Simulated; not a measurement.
# Ba2O6MnW, PBE: a self-consistent calculation at fixed positions

Program: an electronic-structure code (development build), plane waves with its own PAW datasets. The cell is strained, with displaced atoms. It was generated, and needn't be a real material.

## Input

Lengths are in Å, energies in eV and positions fractional. Keys for the starting density, mixing and convergence are left out.

```yaml
crystal:
  lattice:
    - [0.05524, 4.206054, 4.039915]
    - [4.14373, -0.050305, 4.145459]
    - [4.17197, 4.339839, -0.078544]
  atoms:
    - { symbol: Ba, position: [0.264697, 0.252596, 0.245986] }
    - { symbol: Ba, position: [0.742727, 0.762735, 0.752687] }
    - { symbol: O, position: [0.738998, 0.241068, 0.236335] }
    - { symbol: O, position: [0.240529, 0.760933, 0.270848] }
    - { symbol: O, position: [0.262455, 0.722427, 0.737177] }
    - { symbol: O, position: [0.744118, 0.256164, 0.749301] }
    - { symbol: O, position: [0.261422, 0.248515, 0.760201] }
    - { symbol: O, position: [0.746444, 0.721528, 0.264435] }
    - { symbol: Mn, position: [0.000759, 0.991828, 0.029043] }
    - { symbol: W, position: [0.507731, 0.522157, 0.467712] }
kpoints:
  mp_grid: { grid: [4, 4, 4], shift: [0.5, 0.5, 0.0] }
magnetization:
  spin_polarized: false
scf:
  occupations: { method: fermi_dirac }
  lower_state_search: "off"
hamiltonian:
  pseudopotentials: { kind: paw }
  xc: pbe
basis:
  ecutwfc: 420
```

## Result

- Free energy: -29593.8555 eV per cell, -2959.3856 eV per atom (its zero depends on the PAW datasets)
- Energy extrapolated to zero smearing: -29593.7548 eV per cell
- Valence electrons: 85
- k-points at the start of the run: 32
- Spin: not polarised

Electrons near each atom are the smooth valence density's integral over a sphere (radii in Å: Ba 1.40, O 0.95, Mn 1.40, W 1.40). The spheres may overlap, only waves up to 11 Å⁻¹ are summed, and the values aren't ionic charges.

| Atom | Electrons |
|---|---|
| Ba 1 | 7.37 |
| Ba 2 | 7.36 |
| O 3 | 5.66 |
| O 4 | 5.66 |
| O 5 | 5.65 |
| O 6 | 5.56 |
| O 7 | 5.59 |
| O 8 | 5.76 |
| Mn 9 | 14.52 |
| W 10 | 12.89 |

Long-wave Fourier components of the smooth valence density, as the integral over the cell of the density times exp(-iG·r), in electrons:

| h k l | d, Å | Re | Im |
|---|---|---|---|
| 0 0 1 | 4.921 | 1.69 | -4.14 |
| 0 1 0 | 4.880 | 1.39 | 1.71 |
| 1 1 1 | 4.803 | 0.53 | -1.79 |
| 1 0 0 | 4.720 | 0.33 | 0.44 |
| 1 0 1 | 4.294 | 20.6 | -0.66 |
| 0 1 1 | 4.130 | 21.0 | -3.62 |
| 1 1 0 | 4.129 | 21.0 | -0.06 |
| 0 1 -1 | 3.044 | 15.0 | -1.76 |
| 1 1 2 | 3.007 | 15.0 | -4.22 |
| 1 -1 0 | 2.947 | 14.9 | -0.66 |
| 1 2 1 | 2.930 | 15.2 | -7.05 |
| 2 1 1 | 2.913 | 14.5 | -0.14 |
| 1 0 -1 | 2.909 | 14.2 | 1.19 |
| 1 0 2 | 2.616 | 5.07 | -5.63 |

This state isn't known to be the ground state. Spin polarisation was switched off, and a magnetic state may lie much lower.
